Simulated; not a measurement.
# Zn2Cl4, B3LYP: a self-consistent calculation at fixed positions

Program: an electronic-structure code (development build), plane waves with its own PAW datasets. The cell is a known structure type with other elements put in, at an estimated volume. It was generated, and needn't be a real material.

## Input

Lengths are in Å, energies in eV and positions fractional. Keys for the starting density, mixing and convergence are left out.

```yaml
crystal:
  lattice:
    - [5.815052, 0.0, 0.0]
    - [0.0, 5.815052, 0.0]
    - [0.0, 0.0, 3.873323]
  atoms:
    - { symbol: Zn, position: [0.0, 0.0, 0.0] }
    - { symbol: Zn, position: [0.5, 0.5, 0.5] }
    - { symbol: Cl, position: [0.3024, 0.3024, 0.0] }
    - { symbol: Cl, position: [0.1976, 0.8024, 0.5] }
    - { symbol: Cl, position: [0.6976, 0.6976, 0.0] }
    - { symbol: Cl, position: [0.8024, 0.1976, 0.5] }
kpoints:
  mp_grid: { grid: [2, 2, 3], shift: [0, 0, 0] }
magnetization:
  spin_polarized: false
scf:
  occupations: { method: fermi_dirac }
hamiltonian:
  pseudopotentials: { kind: paw }
  xc: b3lyp
basis:
  ecutwfc: 420
```

## Result

The hybrid ran on the mesh above. Its free energy and density were then corrected to a 3×3×5 mesh, by adding the change that a BLYP run showed between the two meshes.

- Free energy: -11000.3415 eV per cell, -1833.3902 eV per atom (its zero depends on the PAW datasets)
- Valence electrons: 52
- k-points at the start of the run: 6
- Spin: not polarised

Electrons near each atom are the smooth valence density's integral over a sphere (radii in Å: Zn 1.40, Cl 1.28). The spheres may overlap, only waves up to 11 Å⁻¹ are summed, and the values aren't ionic charges.

| Atom | Electrons |
|---|---|
| Zn 1 | 10.94 |
| Zn 2 | 10.94 |
| Cl 3 | 6.25 |
| Cl 4 | 6.25 |
| Cl 5 | 6.25 |
| Cl 6 | 6.25 |

Long-wave Fourier components of the smooth valence density, as its integral over the cell times exp(-iG·r), in electrons:

| h k l | d, Å | Re | Im |
|---|---|---|---|
| 1 1 0 | 4.112 | 21.0 | 0.00 |
| 1 -1 0 | 4.112 | 21.0 | 0.00 |
| 0 1 1 | 3.224 | 12.3 | 0.00 |
| 0 1 -1 | 3.224 | 12.3 | 0.00 |
| 1 0 1 | 3.224 | 12.3 | 0.00 |
| 1 0 -1 | 3.224 | 12.3 | 0.00 |
| 0 2 0 | 2.908 | 5.93 | 0.00 |
| 2 0 0 | 2.908 | 5.93 | 0.00 |
| 1 1 1 | 2.819 | -11.5 | 0.00 |
| 1 1 -1 | 2.819 | -11.5 | 0.00 |
| 1 -1 1 | 2.819 | 11.5 | 0.00 |
| 1 -1 -1 | 2.819 | 11.5 | 0.00 |
| 1 2 0 | 2.601 | 6.48 | 0.00 |
| 1 -2 0 | 2.601 | -6.48 | 0.00 |

This state isn't known to be the ground state.
